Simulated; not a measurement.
# Ge4O2N4, a composed functional: a self-consistent calculation at fixed positions

Program: an electronic-structure code (development build), plane waves with its own PAW datasets. The cell is a known structure type with other elements put in, at an estimated volume. It was generated, and needn't be a real material.

## Input

Lengths are in Å, energies in eV and positions fractional. Keys for the starting density, mixing and convergence are left out.

```yaml
crystal:
  lattice:
    - [4.537662, 2.795803, 0.0]
    - [4.537662, -2.795803, 0.0]
    - [0.0, 0.0, -4.930282]
  atoms:
    - { symbol: Ge, position: [0.3305, 0.0281, 0.7202] }
    - { symbol: Ge, position: [0.6695, 0.9719, 0.2202] }
    - { symbol: Ge, position: [0.9719, 0.6695, 0.7202] }
    - { symbol: Ge, position: [0.0281, 0.3305, 0.2202] }
    - { symbol: O, position: [0.218, 0.782, 0.77] }
    - { symbol: O, position: [0.782, 0.218, 0.27] }
    - { symbol: "N", position: [0.3449, 0.0869, 0.3638] }
    - { symbol: "N", position: [0.6551, 0.9131, 0.8638] }
    - { symbol: "N", position: [0.9131, 0.6551, 0.3638] }
    - { symbol: "N", position: [0.0869, 0.3449, 0.8638] }
kpoints:
  mp_grid: { grid: [4, 4, 4], shift: [0.5, 0.5, 0.5] }
magnetization:
  spin_polarized: false
scf:
  occupations: { method: fermi_dirac }
  lower_state_search: "off"
hamiltonian:
  pseudopotentials: { kind: paw }
  xc: { exchange: b88, correlation: lyp }
basis:
  ecutwfc: 420
```

## Result

- Free energy: -19898.0728 eV per cell, -1989.8073 eV per atom (its zero depends on the PAW datasets)
- Energy extrapolated to zero smearing: -19898.0728 eV per cell
- Valence electrons: 88
- k-points at the start of the run: 12
- Spin: not polarised

Electrons near each atom are the smooth valence density's integral over a sphere (radii in Å: Ge 1.40, O 0.95, N 1.02). The spheres may overlap, only waves up to 11 Å⁻¹ are summed, and the values aren't ionic charges.

| Atom | Electrons |
|---|---|
| Ge 1 | 15.35 |
| Ge 2 | 15.35 |
| Ge 3 | 15.35 |
| Ge 4 | 15.35 |
| O 5 | 5.97 |
| O 6 | 5.97 |
| N 7 | 5.45 |
| N 8 | 5.45 |
| N 9 | 5.45 |
| N 10 | 5.45 |

Long-wave Fourier components of the smooth valence density, as its integral over the cell times exp(-iG·r), in electrons:

| h k l | d, Å | Re | Im |
|---|---|---|---|
| 0 1 0 | 4.761 | 16.2 | 0.00 |
| 1 0 0 | 4.761 | 16.2 | 0.00 |
| 1 1 0 | 4.538 | -33.7 | 0.00 |
| 0 1 1 | 3.425 | -21.5 | -3.04 |
| 0 1 -1 | 3.425 | 21.5 | -3.04 |
| 1 0 1 | 3.425 | 21.5 | 3.04 |
| 1 0 -1 | 3.425 | -21.5 | 3.04 |
| 1 -1 0 | 2.796 | -20.5 | 0.00 |
| 1 2 0 | 2.661 | -23.8 | 0.00 |
| 2 1 0 | 2.661 | -23.8 | 0.00 |
| 0 0 2 | 2.465 | -41.1 | 1.47 |
| 1 -1 1 | 2.432 | 25.5 | 13.4 |
| 1 -1 -1 | 2.432 | -25.5 | 13.4 |
| 0 2 0 | 2.380 | 0.27 | 0.00 |

This state isn't known to be the ground state.
